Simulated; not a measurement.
# Ba2CaTeO6, PBE: a self-consistent calculation at fixed positions

Program: an electronic-structure code (development build), plane waves with its own PAW datasets. The cell matches entry 2311579 of the Crystallography Open Database, at 1.002 times its volume per atom.

## Input

Lengths are in Å, energies in eV and positions fractional. Keys for the starting density, mixing and convergence are left out.

```yaml
crystal:
  lattice:
    - [0.0, 4.179952, 4.179952]
    - [4.179952, 0.0, 4.179952]
    - [4.179952, 4.179952, 0.0]
  atoms:
    - { symbol: Ba, position: [0.25, 0.25, 0.25] }
    - { symbol: Ba, position: [0.75, 0.75, 0.75] }
    - { symbol: Ca, position: [0.0, 0.0, 0.0] }
    - { symbol: Te, position: [0.5, 0.5, 0.5] }
    - { symbol: O, position: [0.731, 0.269, 0.269] }
    - { symbol: O, position: [0.269, 0.731, 0.269] }
    - { symbol: O, position: [0.269, 0.731, 0.731] }
    - { symbol: O, position: [0.731, 0.269, 0.731] }
    - { symbol: O, position: [0.269, 0.269, 0.731] }
    - { symbol: O, position: [0.731, 0.731, 0.269] }
kpoints:
  mp_grid: { grid: [4, 4, 4], shift: [0.0, 0.0, 0.0] }
magnetization:
  spin_polarized: false
scf:
  occupations: { method: fermi_dirac }
  lower_state_search: "off"
hamiltonian:
  pseudopotentials: { kind: paw }
  xc: pbe
basis:
  ecutwfc: 420
```

## Result

- Free energy: -24109.1766 eV per cell, -2410.9177 eV per atom (its zero depends on the PAW datasets)
- Energy extrapolated to zero smearing: -24109.1766 eV per cell
- Valence electrons: 82
- k-points at the start of the run: 8
- Spin: not polarised

Electrons near each atom are the smooth valence density's integral over a sphere (radii in Å: Ba 1.40, Ca 1.40, Te 1.40, O 0.95). The spheres may overlap, only waves up to 11 Å⁻¹ are summed, and the values aren't ionic charges.

| Atom | Electrons |
|---|---|
| Ba 1 | 7.37 |
| Ba 2 | 7.37 |
| Ca 3 | 8.83 |
| Te 4 | 15.36 |
| O 5 | 5.74 |
| O 6 | 5.74 |
| O 7 | 5.74 |
| O 8 | 5.74 |
| O 9 | 5.74 |
| O 10 | 5.74 |

Long-wave Fourier components of the smooth valence density, as its integral over the cell times exp(-iG·r), in electrons:

| h k l | d, Å | Re | Im |
|---|---|---|---|
| 0 0 1 | 4.827 | -8.58 | 0.00 |
| 0 1 0 | 4.827 | -8.58 | 0.00 |
| 1 0 0 | 4.827 | -8.58 | 0.00 |
| 1 1 1 | 4.827 | -8.58 | 0.00 |
| 0 1 1 | 4.180 | 18.4 | 0.00 |
| 1 0 1 | 4.180 | 18.4 | 0.00 |
| 1 1 0 | 4.180 | 18.4 | 0.00 |
| 0 1 -1 | 2.956 | 12.7 | 0.00 |
| 1 0 -1 | 2.956 | 12.7 | 0.00 |
| 1 1 2 | 2.956 | 12.7 | 0.00 |
| 1 -1 0 | 2.956 | 12.7 | 0.00 |
| 1 2 1 | 2.956 | 12.7 | 0.00 |
| 2 1 1 | 2.956 | 12.7 | 0.00 |
| 1 1 -1 | 2.521 | -2.09 | 0.00 |

This state isn't known to be the ground state.
